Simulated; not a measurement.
# Tm2Co4, PBE: a self-consistent calculation at fixed positions

Program: an electronic-structure code (development build), plane waves with its own PAW datasets. The cell is strained, with displaced atoms. It was generated, and needn't be a real material.

## Input

Lengths are in Å, energies in eV and positions fractional. Keys for the starting density, mixing and convergence are left out.

```yaml
crystal:
  lattice:
    - [0.010437, 3.52691, 3.542249]
    - [3.602047, -0.020336, 3.573022]
    - [3.623866, 3.579503, -0.042155]
  atoms:
    - { symbol: Tm, position: [0.989821, 0.008404, 0.006706] }
    - { symbol: Tm, position: [0.239038, 0.254237, 0.253101] }
    - { symbol: Co, position: [0.627126, 0.624267, 0.626862] }
    - { symbol: Co, position: [0.127935, 0.623388, 0.63481] }
    - { symbol: Co, position: [0.623995, 0.622266, 0.132457] }
    - { symbol: Co, position: [0.624203, 0.135077, 0.620848] }
kpoints:
  mp_grid: { grid: [5, 4, 4], shift: [0.5, 0.5, 0.5] }
magnetization:
  spin_polarized: false
scf:
  occupations: { method: fermi_dirac }
  lower_state_search: "off"
hamiltonian:
  pseudopotentials: { kind: paw }
  xc: pbe
basis:
  ecutwfc: 420
```

## Result

- Free energy: -46327.7461 eV per cell, -7721.2910 eV per atom (its zero depends on the PAW datasets)
- Energy extrapolated to zero smearing: -46327.2247 eV per cell
- Valence electrons: 114
- k-points at the start of the run: 40
- Spin: not polarised

Electrons near each atom are the smooth valence density's integral over a sphere (radii in Å: Tm 1.40, Co 1.39). The spheres may overlap, only waves up to 11 Å⁻¹ are summed, and the values aren't ionic charges.

| Atom | Electrons |
|---|---|
| Tm 1 | 21.05 |
| Tm 2 | 21.06 |
| Co 3 | 16.73 |
| Co 4 | 16.72 |
| Co 5 | 16.75 |
| Co 6 | 16.75 |

Long-wave Fourier components of the smooth valence density, as its integral over the cell times exp(-iG·r), in electrons:

| h k l | d, Å | Re | Im |
|---|---|---|---|
| 0 0 1 | 4.183 | -2.31 | 1.16 |
| 0 1 0 | 4.149 | -3.47 | 0.03 |
| 1 1 1 | 4.117 | -3.43 | -1.44 |
| 1 0 0 | 4.101 | -0.90 | 3.02 |
| 0 1 1 | 3.608 | 0.05 | -0.84 |
| 1 1 0 | 3.578 | 1.13 | -0.56 |
| 1 0 1 | 3.563 | 1.75 | -0.52 |
| 0 1 -1 | 2.551 | 28.3 | 1.05 |
| 1 1 2 | 2.546 | 28.2 | -1.39 |
| 1 0 -1 | 2.544 | 28.1 | 1.38 |
| 1 2 1 | 2.537 | 28.2 | -0.71 |
| 1 -1 0 | 2.524 | 28.0 | 2.20 |
| 2 1 1 | 2.499 | 27.9 | 2.62 |
| 0 1 2 | 2.183 | 29.1 | 23.8 |

This state isn't known to be the ground state.
